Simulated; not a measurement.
# Nd2Mn4Si4, PBE +U: a self-consistent calculation at fixed positions

Program: an electronic-structure code (development build), plane waves with its own PAW datasets. The cell matches entry 1539058 of the Crystallography Open Database, at 0.964 times its volume per atom.

## Input

Lengths are in Å, energies in eV and positions fractional. Keys for the starting density, mixing and convergence are left out.

```yaml
crystal:
  lattice:
    - [0.0, 0.0, 10.42457708]
    - [3.96256432, 0.0, 0.0]
    - [0.0, 3.96256432, 0.0]
  atoms:
    - { symbol: Nd, position: [0.0, 0.0, 0.0] }
    - { symbol: Nd, position: [0.5, 0.5, 0.5] }
    - { symbol: Mn, position: [0.25, 0.0, 0.5] }
    - { symbol: Mn, position: [0.75, 0.5, 0.0] }
    - { symbol: Mn, position: [0.25, 0.5, 0.0] }
    - { symbol: Mn, position: [0.75, 0.0, 0.5] }
    - { symbol: Si, position: [0.378, 0.0, 0.0] }
    - { symbol: Si, position: [0.878, 0.5, 0.5] }
    - { symbol: Si, position: [0.122, 0.5, 0.5] }
    - { symbol: Si, position: [0.622, 0.0, 0.0] }
kpoints:
  mp_grid: { grid: [2, 5, 5], shift: [0.5, 0.5, 0.5] }
magnetization:
  spin_polarized: true
scf:
  occupations: { method: fermi_dirac }
hamiltonian:
  pseudopotentials: { kind: paw }
  xc: pbe
  hubbard:
    projectors: all-electron-ortho-atomic
    sites: [{ species: Mn, l: d, u_eff: 4.79 }]
basis:
  ecutwfc: 420
```

## Result

- Free energy: -32794.3244 eV per cell, -3279.4324 eV per atom (its zero depends on the PAW datasets)
- Energy extrapolated to zero smearing: -32794.1927 eV per cell
- Valence electrons: 104
- k-points at the start of the run: 25 (the crystal's symmetry wasn't imposed)
- Spin: collinear
- Total spin moment of the cell: about 0.9 μB

Electrons near each atom are the smooth valence density's integral over a sphere (radii in Å: Nd 1.40, Mn 1.40, Si 1.40). The spheres may overlap, only waves up to 11 Å⁻¹ are summed, and the values aren't ionic charges. The spin moments are the program's own, from other spheres that don't overlap.

| Atom | Electrons | Spin moment, μB |
|---|---|---|
| Nd 1 | 11.66 | -3.21 |
| Nd 2 | 11.66 | -3.21 |
| Mn 3 | 14.64 | -3.82 |
| Mn 4 | 14.65 | 3.79 |
| Mn 5 | 14.66 | 3.75 |
| Mn 6 | 14.63 | 3.82 |
| Si 7 | 3.83 | 0.00 |
| Si 8 | 3.81 | -0.11 |
| Si 9 | 3.83 | 0.00 |
| Si 10 | 3.81 | -0.11 |

Long-wave Fourier components of the smooth valence density, as its integral over the cell times exp(-iG·r), in electrons:

| h k l | d, Å | Re | Im |
|---|---|---|---|
| 2 0 0 | 5.212 | -30.6 | 0.00 |
| 0 0 1 | 3.963 | 0.04 | 0.00 |
| 0 1 0 | 3.963 | -0.04 | 0.00 |
| 1 0 1 | 3.704 | 11.4 | 0.00 |
| 1 0 -1 | 3.704 | 11.4 | 0.00 |
| 1 1 0 | 3.704 | 11.4 | 0.00 |
| 1 -1 0 | 3.704 | 11.4 | 0.00 |
| 3 0 0 | 3.475 | 0.00 | -0.03 |
| 2 0 1 | 3.155 | -0.03 | 0.05 |
| 2 0 -1 | 3.155 | -0.03 | 0.05 |
| 2 1 0 | 3.155 | 0.03 | 0.05 |
| 2 -1 0 | 3.155 | 0.03 | 0.05 |
| 0 1 1 | 2.802 | -24.2 | 0.00 |
| 0 1 -1 | 2.802 | -24.2 | 0.00 |

A later search on this cell and these settings reached a lower state, so the state above isn't the ground state. An open f shell has many self-consistent states, and a run often ends in a higher one.
